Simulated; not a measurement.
# Sm4Ge6Li4, r2SCAN: a self-consistent calculation at fixed positions

Program: an electronic-structure code (development build), plane waves with its own PAW datasets. The cell matches entry 4328554 of the Crystallography Open Database, at 1.020 times its volume per atom.

## Input

Lengths are in Å, energies in eV and positions fractional. Keys for the starting density, mixing and convergence are left out.

```yaml
crystal:
  lattice:
    - [4.400532, 0.0, 0.0]
    - [2.200266, -9.307346, 0.0]
    - [0.0, 0.0, -6.88494]
  atoms:
    - { symbol: Sm, position: [0.44795, 0.1041, 0.75] }
    - { symbol: Sm, position: [0.55205, 0.8959, 0.25] }
    - { symbol: Sm, position: [0.65767, 0.68466, 0.75] }
    - { symbol: Sm, position: [0.34233, 0.31534, 0.25] }
    - { symbol: Ge, position: [0.06202, 0.87596, 0.93314] }
    - { symbol: Ge, position: [0.93798, 0.12404, 0.43314] }
    - { symbol: Ge, position: [0.93798, 0.12404, 0.06686] }
    - { symbol: Ge, position: [0.06202, 0.87596, 0.56686] }
    - { symbol: Ge, position: [0.2798, 0.4404, 0.75] }
    - { symbol: Ge, position: [0.7202, 0.5596, 0.25] }
    - { symbol: Li, position: [0.1912, 0.6176, 0.4359] }
    - { symbol: Li, position: [0.8088, 0.3824, 0.9359] }
    - { symbol: Li, position: [0.8088, 0.3824, 0.5641] }
    - { symbol: Li, position: [0.1912, 0.6176, 0.0641] }
kpoints:
  mp_grid: { grid: [4, 2, 3], shift: [0.0, 0.0, 0.5] }
magnetization:
  spin_polarized: false
scf:
  occupations: { method: fermi_dirac, width: 0.0838 }
  lower_state_search: standard
hamiltonian:
  pseudopotentials: { kind: paw }
  xc: r2scan
basis:
  ecutwfc: 500
```

## Result

- Free energy: -59660.5073 eV per cell, -4261.4648 eV per atom (its zero depends on the PAW datasets)
- Energy extrapolated to zero smearing: -59660.2336 eV per cell
- Valence electrons: 160
- k-points at the start of the run: 14 (the crystal's symmetry wasn't imposed)
- Spin: not polarised

Electrons near each atom are the smooth valence density's integral over a sphere (radii in Å: Sm 1.40, Ge 1.40, Li 1.40). The spheres may overlap, only waves up to 11 Å⁻¹ are summed, and the values aren't ionic charges.

| Atom | Electrons |
|---|---|
| Sm 1 | 13.69 |
| Sm 2 | 13.69 |
| Sm 3 | 13.69 |
| Sm 4 | 13.69 |
| Ge 5 | 13.13 |
| Ge 6 | 13.13 |
| Ge 7 | 13.13 |
| Ge 8 | 13.13 |
| Ge 9 | 13.02 |
| Ge 10 | 13.02 |
| Li 11 | 2.96 |
| Li 12 | 2.96 |
| Li 13 | 2.96 |
| Li 14 | 2.96 |

Long-wave Fourier components of the smooth valence density, as its integral over the cell times exp(-iG·r), in electrons:

| h k l | d, Å | Re | Im |
|---|---|---|---|
| 0 1 0 | 9.307 | 16.4 | 0.00 |
| 0 1 1 | 5.535 | -10.4 | 0.00 |
| 0 1 -1 | 5.535 | 10.4 | 0.00 |
| 0 2 0 | 4.654 | 8.73 | 0.00 |
| 1 0 0 | 4.282 | 7.26 | 0.00 |
| 1 1 0 | 4.282 | 7.27 | 0.00 |
| 0 2 1 | 3.856 | -0.45 | 0.00 |
| 0 2 -1 | 3.856 | 0.49 | 0.00 |
| 1 0 1 | 3.636 | 14.4 | 0.00 |
| 1 0 -1 | 3.636 | -14.3 | 0.00 |
| 1 1 1 | 3.636 | -14.3 | 0.00 |
| 1 1 -1 | 3.636 | 14.4 | 0.00 |
| 1 2 0 | 3.590 | 29.2 | 0.00 |
| 1 -1 0 | 3.590 | 29.2 | 0.00 |

This state isn't known to be the ground state.
